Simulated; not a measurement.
# Ba2Zn2P2F2, a composed functional: a self-consistent calculation at fixed positions

Program: an electronic-structure code (development build), plane waves with its own PAW datasets. The cell matches entry 7203812 of the Crystallography Open Database, at 0.978 times its volume per atom.

## Input

Lengths are in Å, energies in eV and positions fractional. Keys for the starting density, mixing and convergence are left out.

```yaml
crystal:
  lattice:
    - [4.12553455, 0.0, 0.0]
    - [0.0, 4.12553455, 0.0]
    - [0.0, 0.0, 9.38733458]
  atoms:
    - { symbol: Ba, position: [0.25, 0.25, 0.33177] }
    - { symbol: Ba, position: [0.75, 0.75, 0.66823] }
    - { symbol: Zn, position: [0.25, 0.75, 0.0] }
    - { symbol: Zn, position: [0.75, 0.25, 0.0] }
    - { symbol: P, position: [0.75, 0.75, 0.1491] }
    - { symbol: P, position: [0.25, 0.25, 0.8509] }
    - { symbol: F, position: [0.25, 0.75, 0.5] }
    - { symbol: F, position: [0.75, 0.25, 0.5] }
kpoints:
  mp_grid: { grid: [4, 4, 2], shift: [0.0, 0.0, 0.0] }
magnetization:
  spin_polarized: false
scf:
  occupations: { method: fermi_dirac }
  lower_state_search: "off"
hamiltonian:
  pseudopotentials: { kind: paw }
  xc:
    exchange: { pbe: { weight: 1.0, kappa: 1.286, mu: 0.2344 } }
    correlation: lyp
basis:
  ecutwfc: 420
```

## Result

- Free energy: -21753.6639 eV per cell, -2719.2080 eV per atom (its zero depends on the PAW datasets)
- Energy extrapolated to zero smearing: -21753.6587 eV per cell
- Valence electrons: 68
- k-points at the start of the run: 12
- Spin: not polarised

Electrons near each atom are the smooth valence density's integral over a sphere (radii in Å: Ba 1.40, Zn 1.40, P 1.39, F 0.96). The spheres may overlap, only waves up to 11 Å⁻¹ are summed, and the values aren't ionic charges.

| Atom | Electrons |
|---|---|
| Ba 1 | 7.42 |
| Ba 2 | 7.42 |
| Zn 3 | 11.34 |
| Zn 4 | 11.34 |
| P 5 | 4.65 |
| P 6 | 4.65 |
| F 7 | 6.74 |
| F 8 | 6.74 |

Long-wave Fourier components of the smooth valence density, as its integral over the cell times exp(-iG·r), in electrons:

| h k l | d, Å | Re | Im |
|---|---|---|---|
| 0 0 1 | 9.387 | 6.03 | 0.00 |
| 0 0 2 | 4.694 | 24.7 | 0.00 |
| 0 1 1 | 3.777 | -3.97 | 0.00 |
| 0 1 -1 | 3.777 | 3.97 | 0.00 |
| 1 0 1 | 3.777 | -3.97 | 0.00 |
| 1 0 -1 | 3.777 | 3.97 | 0.00 |
| 0 0 3 | 3.129 | 9.48 | 0.00 |
| 0 1 2 | 3.099 | 10.1 | 0.00 |
| 0 1 -2 | 3.099 | -10.1 | 0.00 |
| 1 0 2 | 3.099 | 10.1 | 0.00 |
| 1 0 -2 | 3.099 | -10.1 | 0.00 |
| 1 1 0 | 2.917 | 17.5 | 0.00 |
| 1 -1 0 | 2.917 | -17.5 | 0.00 |
| 1 1 1 | 2.786 | 6.65 | 0.00 |

This state isn't known to be the ground state.
